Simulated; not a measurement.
# Na8Ta4, PBE: a self-consistent calculation at fixed positions

Program: an electronic-structure code (development build), plane waves with its own PAW datasets. The cell is a slab in vacuum. It was generated, and needn't be a real material.

## Input

Lengths are in Å, energies in eV and positions fractional. Keys for the starting density, mixing and convergence are left out.

```yaml
crystal:
  lattice:
    - [6.847348, 0.0, 0.0]
    - [0.118865, 11.258282, 0.0]
    - [0.0, 0.0, 15.707788]
  atoms:
    - { symbol: Na, position: [0.382461, 0.255213, 0.159894] }
    - { symbol: Na, position: [0.381555, 0.757314, 0.030924] }
    - { symbol: Na, position: [0.621656, 0.262903, 0.342515] }
    - { symbol: Na, position: [0.86489, 0.750119, 0.030389] }
    - { symbol: Na, position: [0.882974, 0.260311, 0.157724] }
    - { symbol: Na, position: [0.113991, 0.758167, 0.224094] }
    - { symbol: Ta, position: [0.629971, 0.073011, 0.223853] }
    - { symbol: Ta, position: [0.122889, 0.582322, 0.34175] }
    - { symbol: Ta, position: [0.618442, 0.439003, 0.221256] }
    - { symbol: Ta, position: [0.113333, 0.936292, 0.344579] }
    - { symbol: Na, position: [0.121125, 0.006158, 0.100183] }
    - { symbol: Na, position: [0.11951, 0.503659, 0.094242] }
kpoints:
  mp_grid: { grid: [3, 2, 1], shift: [0.5, 0.5, 0.0] }
magnetization:
  spin_polarized: false
scf:
  occupations: { method: fermi_dirac, width: 0.0811 }
  lower_state_search: "off"
hamiltonian:
  pseudopotentials: { kind: paw }
  xc: pbe
basis:
  ecutwfc: 420
```

## Result

- Free energy: -51589.5086 eV per cell, -4299.1257 eV per atom (its zero depends on the PAW datasets)
- Energy extrapolated to zero smearing: -51589.1570 eV per cell
- Valence electrons: 124
- k-points at the start of the run: 3
- Spin: not polarised

Electrons near each atom are the smooth valence density's integral over a sphere (radii in Å: Na 1.40, Ta 1.40). The spheres may overlap, only waves up to 11 Å⁻¹ are summed, and the values aren't ionic charges.

| Atom | Electrons |
|---|---|
| Na 1 | 8.42 |
| Na 2 | 8.21 |
| Na 3 | 8.39 |
| Na 4 | 8.21 |
| Na 5 | 8.38 |
| Na 6 | 8.43 |
| Ta 7 | 10.75 |
| Ta 8 | 10.69 |
| Ta 9 | 10.77 |
| Ta 10 | 10.69 |
| Na 11 | 8.21 |
| Na 12 | 8.21 |

Long-wave Fourier components of the smooth valence density, as its integral over the cell times exp(-iG·r), in electrons:

| h k l | d, Å | Re | Im |
|---|---|---|---|
| 0 0 1 | 15.708 | 28.3 | -90.6 |
| 0 1 0 | 11.258 | -0.45 | 0.66 |
| 0 1 1 | 9.151 | -11.2 | 6.29 |
| 0 1 -1 | 9.151 | 10.1 | 5.41 |
| 0 0 2 | 7.854 | -28.2 | -19.2 |
| 1 0 0 | 6.847 | 12.1 | -9.67 |
| 0 1 2 | 6.441 | -10.4 | 22.8 |
| 0 1 -2 | 6.441 | 11.0 | 21.4 |
| 1 0 1 | 6.277 | -2.18 | -7.61 |
| 1 0 -1 | 6.277 | 5.96 | 4.16 |
| 1 1 0 | 5.878 | 24.5 | 23.4 |
| 1 -1 0 | 5.823 | -20.9 | -25.1 |
| 0 2 0 | 5.629 | -5.50 | 0.91 |
| 1 1 1 | 5.505 | 15.5 | -27.9 |

This state isn't known to be the ground state.
